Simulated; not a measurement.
# Ba2S6Ta2, HSE06: a self-consistent calculation at fixed positions

Program: an electronic-structure code (development build), plane waves with its own PAW datasets. The cell is strained, with displaced atoms. It was generated, and needn't be a real material.

## Input

Lengths are in Å, energies in eV and positions fractional. Keys for the starting density, mixing and convergence are left out.

```yaml
crystal:
  lattice:
    - [6.831695, 0.076709, 0.082123]
    - [-3.349416, 5.782476, -0.009861]
    - [0.068904, 0.030228, 5.70859]
  atoms:
    - { symbol: Ba, position: [0.301957, 0.646546, 0.757943] }
    - { symbol: Ba, position: [0.654542, 0.332477, 0.261055] }
    - { symbol: S, position: [0.150927, 0.325184, 0.26391] }
    - { symbol: S, position: [0.87124, 0.188114, 0.764988] }
    - { symbol: S, position: [0.63751, 0.833057, 0.241196] }
    - { symbol: S, position: [0.842729, 0.691967, 0.781515] }
    - { symbol: S, position: [0.160862, 0.83919, 0.273003] }
    - { symbol: S, position: [0.355527, 0.208444, 0.746064] }
    - { symbol: Ta, position: [0.00731, 0.996718, 0.989417] }
    - { symbol: Ta, position: [0.981163, 0.976625, 0.505248] }
kpoints:
  mp_grid: { grid: [2, 2, 2], shift: [0, 0, 0] }
magnetization:
  spin_polarized: false
scf:
  occupations: { method: gaussian, width: 0.0461 }
hamiltonian:
  pseudopotentials: { kind: paw }
  xc: hse06
basis:
  ecutwfc: 420
```

## Result

The hybrid ran on the mesh above. Its free energy and density were then corrected to a 3×3×3 mesh, by adding the change that a PBE run showed between the two meshes.

- Free energy: -37204.0882 eV per cell, -3720.4088 eV per atom (its zero depends on the PAW datasets)
- Valence electrons: 82
- k-points at the start of the run: 8
- Spin: not polarised

Electrons near each atom are the smooth valence density's integral over a sphere (radii in Å: Ba 1.40, S 1.32, Ta 1.40). The spheres may overlap, only waves up to 11 Å⁻¹ are summed, and the values aren't ionic charges.

| Atom | Electrons |
|---|---|
| Ba 1 | 7.32 |
| Ba 2 | 7.29 |
| S 3 | 5.52 |
| S 4 | 5.63 |
| S 5 | 5.40 |
| S 6 | 5.84 |
| S 7 | 5.62 |
| S 8 | 5.43 |
| Ta 9 | 11.64 |
| Ta 10 | 11.55 |

Long-wave Fourier components of the smooth valence density, as its integral over the cell times exp(-iG·r), in electrons:

| h k l | d, Å | Re | Im |
|---|---|---|---|
| 1 0 0 | 5.949 | 20.2 | -0.81 |
| 1 -1 0 | 5.833 | 19.6 | -0.24 |
| 0 1 0 | 5.819 | 17.3 | 0.46 |
| 0 0 1 | 5.707 | 0.28 | 0.96 |
| 1 0 1 | 4.173 | 3.25 | 2.81 |
| 1 -1 1 | 4.111 | -2.22 | 2.23 |
| 0 1 1 | 4.096 | -1.82 | -0.86 |
| 1 0 -1 | 4.066 | -2.59 | -2.78 |
| 0 1 -1 | 4.054 | 1.58 | 0.68 |
| 1 -1 -1 | 4.048 | 2.93 | -1.37 |
| 2 -1 0 | 3.414 | 17.0 | 1.79 |
| 1 1 0 | 3.406 | 16.5 | 3.23 |
| 1 -2 0 | 3.341 | 16.0 | -1.44 |
| 2 0 0 | 2.974 | 4.76 | 0.02 |

This state isn't known to be the ground state.
